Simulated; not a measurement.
# DyPNi2, a composed functional: a self-consistent calculation at fixed positions

Program: an electronic-structure code (development build), plane waves with its own PAW datasets. The cell is a known structure type with other elements put in, then strained and with its atoms displaced. It was generated, and needn't be a real material.

## Input

Lengths are in Å, energies in eV and positions fractional. Keys for the starting density, mixing and convergence are left out.

```yaml
crystal:
  lattice:
    - [-0.000944, 3.243816, 3.24935]
    - [3.243759, -0.000757, 3.249163]
    - [3.243408, 3.243278, -0.000407]
  atoms:
    - { symbol: Dy, position: [0.43598, 0.425998, 0.541753] }
    - { symbol: P, position: [0.917807, 0.009096, 0.029375] }
    - { symbol: Ni, position: [0.29454, 0.248319, 0.212949] }
    - { symbol: Ni, position: [0.715563, 0.732857, 0.806394] }
kpoints:
  mp_grid: { grid: [5, 5, 5], shift: [0.0, 0.0, 0.0] }
magnetization:
  spin_polarized: false
scf:
  occupations: { method: fermi_dirac, width: 0.0132 }
  lower_state_search: "off"
hamiltonian:
  pseudopotentials: { kind: paw }
  xc: { exchange: rpw86, correlation: lda }
basis:
  ecutwfc: 420
```

## Result

- Free energy: -23323.5398 eV per cell, -5830.8850 eV per atom (its zero depends on the PAW datasets)
- Energy extrapolated to zero smearing: -23323.5314 eV per cell
- Valence electrons: 61
- k-points at the start of the run: 63
- Spin: not polarised

Electrons near each atom are the smooth valence density's integral over a sphere (radii in Å: Dy 1.40, P 1.39, Ni 1.38). The spheres may overlap, only waves up to 11 Å⁻¹ are summed, and the values aren't ionic charges.

| Atom | Electrons |
|---|---|
| Dy 1 | 18.12 |
| P 2 | 4.44 |
| Ni 3 | 17.58 |
| Ni 4 | 17.44 |

Long-wave Fourier components of the smooth valence density, as its integral over the cell times exp(-iG·r), in electrons:

| h k l | d, Å | Re | Im |
|---|---|---|---|
| 1 0 0 | 3.749 | -18.5 | -4.16 |
| 0 1 0 | 3.748 | -11.8 | -6.76 |
| 0 0 1 | 3.748 | -2.75 | 2.78 |
| 1 1 1 | 3.747 | -9.29 | -7.59 |
| 1 1 0 | 3.249 | -16.6 | 10.5 |
| 0 1 1 | 3.244 | -12.4 | 2.22 |
| 1 0 1 | 3.244 | -13.0 | 5.23 |
| 1 0 -1 | 2.296 | 28.6 | 7.20 |
| 0 1 -1 | 2.296 | 30.2 | 9.42 |
| 2 1 1 | 2.296 | 28.6 | 7.51 |
| 1 2 1 | 2.296 | 29.0 | 9.57 |
| 1 -1 0 | 2.294 | 33.6 | -2.36 |
| 1 1 2 | 2.293 | 32.5 | 1.29 |
| 2 1 0 | 1.959 | 8.41 | -7.95 |

A later search on this cell and these settings reached a state 1.5 meV per atom lower, so the state above isn't the ground state.
